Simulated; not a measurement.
# MnNi, PBE: a self-consistent calculation at fixed positions

Program: an electronic-structure code (development build), plane waves with its own PAW datasets. The cell is a known structure type with other elements put in, at an estimated volume. It was generated, and needn't be a real material.

## Input

Lengths are in Å, energies in eV and positions fractional. Keys for the starting density, mixing and convergence are left out.

```yaml
crystal:
  lattice:
    - [2.56302645, 0.0, 0.0]
    - [-1.28151323, 2.21964602, 0.0]
    - [0.0, 0.0, 4.15210285]
  atoms:
    - { symbol: Mn, position: [0.333333333, 0.666666667, 0.25], spin: 3.47, spin_axis: [0.0, 0.0, 1.0] }
    - { symbol: Ni, position: [0.666666667, 0.333333333, 0.75], spin: 1.54, spin_axis: [0.86603, 0.0, -0.5] }
kpoints:
  mp_grid: { grid: [8, 8, 4], shift: [0.0, 0.0, 0.5] }
magnetization:
  noncollinear: true
  spin_orbit: false
scf:
  occupations: { method: fermi_dirac, width: 0.1104 }
hamiltonian:
  pseudopotentials: { kind: paw }
  xc: pbe
basis:
  ecutwfc: 420
```

## Result

The moments were held by a constraint that the input above leaves out: spin_locking {"lock_directions": true}.

- Free energy: -9738.3127 eV per cell, -4869.1563 eV per atom (its zero depends on the PAW datasets)
- Energy extrapolated to zero smearing: -9738.2332 eV per cell
- Valence electrons: 33
- k-points at the start of the run: 20
- Spin: spinor wavefunctions
- Total spin moment of the cell: about (0.0, 0.0, 1.3) μB

Electrons near each atom are the smooth valence density's integral over a sphere (radii in Å: Mn 1.40, Ni 1.38). The spheres may overlap, only waves up to 11 Å⁻¹ are summed, and the values aren't ionic charges. The spin moments are the program's own, under a smooth weight round each atom that overlaps its neighbours', so an atom can show some of a neighbour's spin and they needn't add up to the total.

| Atom | Electrons | Spin moment (x, y, z), μB |
|---|---|---|
| Mn 1 | 14.81 | 0.00, 0.00, 1.21 |
| Ni 2 | 17.90 | 0.00, 0.00, 0.03 |

Long-wave Fourier components of the smooth valence density, as the integral over the cell of the density times exp(-iG·r), in electrons:

| h k l | d, Å | Re | Im |
|---|---|---|---|
| 0 0 1 | 4.152 | 0.00 | 3.17 |
| 1 0 0 | 2.220 | -9.76 | 2.69 |
| 1 -1 0 | 2.220 | -9.76 | -2.69 |
| 0 1 0 | 2.220 | -9.76 | -2.69 |
| 0 0 2 | 2.076 | -18.5 | 0.00 |
| 0 1 1 | 1.958 | 15.1 | -1.49 |
| 0 1 -1 | 1.958 | -15.1 | 1.49 |
| 1 0 1 | 1.958 | -15.1 | -1.49 |
| 1 0 -1 | 1.958 | 15.1 | 1.49 |
| 1 -1 1 | 1.958 | 15.1 | -1.49 |
| 1 -1 -1 | 1.958 | -15.1 | 1.49 |
| 0 1 2 | 1.516 | 6.60 | 2.28 |
| 0 1 -2 | 1.516 | 6.60 | 2.28 |
| 1 0 2 | 1.516 | 6.60 | -2.28 |
